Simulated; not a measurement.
# CdNi3N, a composed functional: a self-consistent calculation at fixed positions

Program: an electronic-structure code (development build), plane waves with its own PAW datasets. The cell matches entry 1563188 of the Crystallography Open Database, at 0.983 times its volume per atom.

## Input

Lengths are in Å, energies in eV and positions fractional. Keys for the starting density, mixing and convergence are left out.

```yaml
crystal:
  lattice:
    - [3.826556, 0.0, 0.0]
    - [0.0, 3.826556, 0.0]
    - [0.0, 0.0, 3.826556]
  atoms:
    - { symbol: Cd, position: [0.0, 0.0, 0.0] }
    - { symbol: Ni, position: [0.0, 0.5, 0.5] }
    - { symbol: Ni, position: [0.5, 0.0, 0.5] }
    - { symbol: Ni, position: [0.5, 0.5, 0.0] }
    - { symbol: "N", position: [0.5, 0.5, 0.5] }
kpoints:
  mp_grid: { grid: [5, 5, 5], shift: [0.0, 0.0, 0.0] }
magnetization:
  spin_polarized: false
scf:
  occupations: { method: gaussian, width: 0.2757 }
hamiltonian:
  pseudopotentials: { kind: paw }
  xc: { exchange: { pbe: 0.61, b88: 0.39 }, correlation: pbe }
basis:
  ecutwfc: 420
```

## Result

- Free energy: -26175.2697 eV per cell, -5235.0539 eV per atom (its zero depends on the PAW datasets)
- Energy extrapolated to zero smearing: -26175.2086 eV per cell
- Valence electrons: 79
- k-points at the start of the run: 10
- Spin: not polarised

Electrons near each atom are the smooth valence density's integral over a sphere (radii in Å: Cd 1.40, Ni 1.38, N 1.02). The spheres may overlap, only waves up to 11 Å⁻¹ are summed, and the values aren't ionic charges.

| Atom | Electrons |
|---|---|
| Cd 1 | 19.11 |
| Ni 2 | 18.20 |
| Ni 3 | 18.20 |
| Ni 4 | 18.20 |
| N 5 | 5.08 |

Long-wave Fourier components of the smooth valence density, as its integral over the cell times exp(-iG·r), in electrons:

| h k l | d, Å | Re | Im |
|---|---|---|---|
| 0 0 1 | 3.827 | -3.41 | 0.00 |
| 0 1 0 | 3.827 | -3.41 | 0.00 |
| 1 0 0 | 3.827 | -3.41 | 0.00 |
| 0 1 1 | 2.706 | 2.53 | 0.00 |
| 0 1 -1 | 2.706 | 2.53 | 0.00 |
| 1 0 1 | 2.706 | 2.53 | 0.00 |
| 1 0 -1 | 2.706 | 2.53 | 0.00 |
| 1 1 0 | 2.706 | 2.53 | 0.00 |
| 1 -1 0 | 2.706 | 2.53 | 0.00 |
| 1 1 1 | 2.209 | 41.9 | 0.00 |
| 1 1 -1 | 2.209 | 41.9 | 0.00 |
| 1 -1 1 | 2.209 | 41.9 | 0.00 |
| 1 -1 -1 | 2.209 | 41.9 | 0.00 |
| 0 0 2 | 1.913 | 40.9 | 0.00 |

This state isn't known to be the ground state.
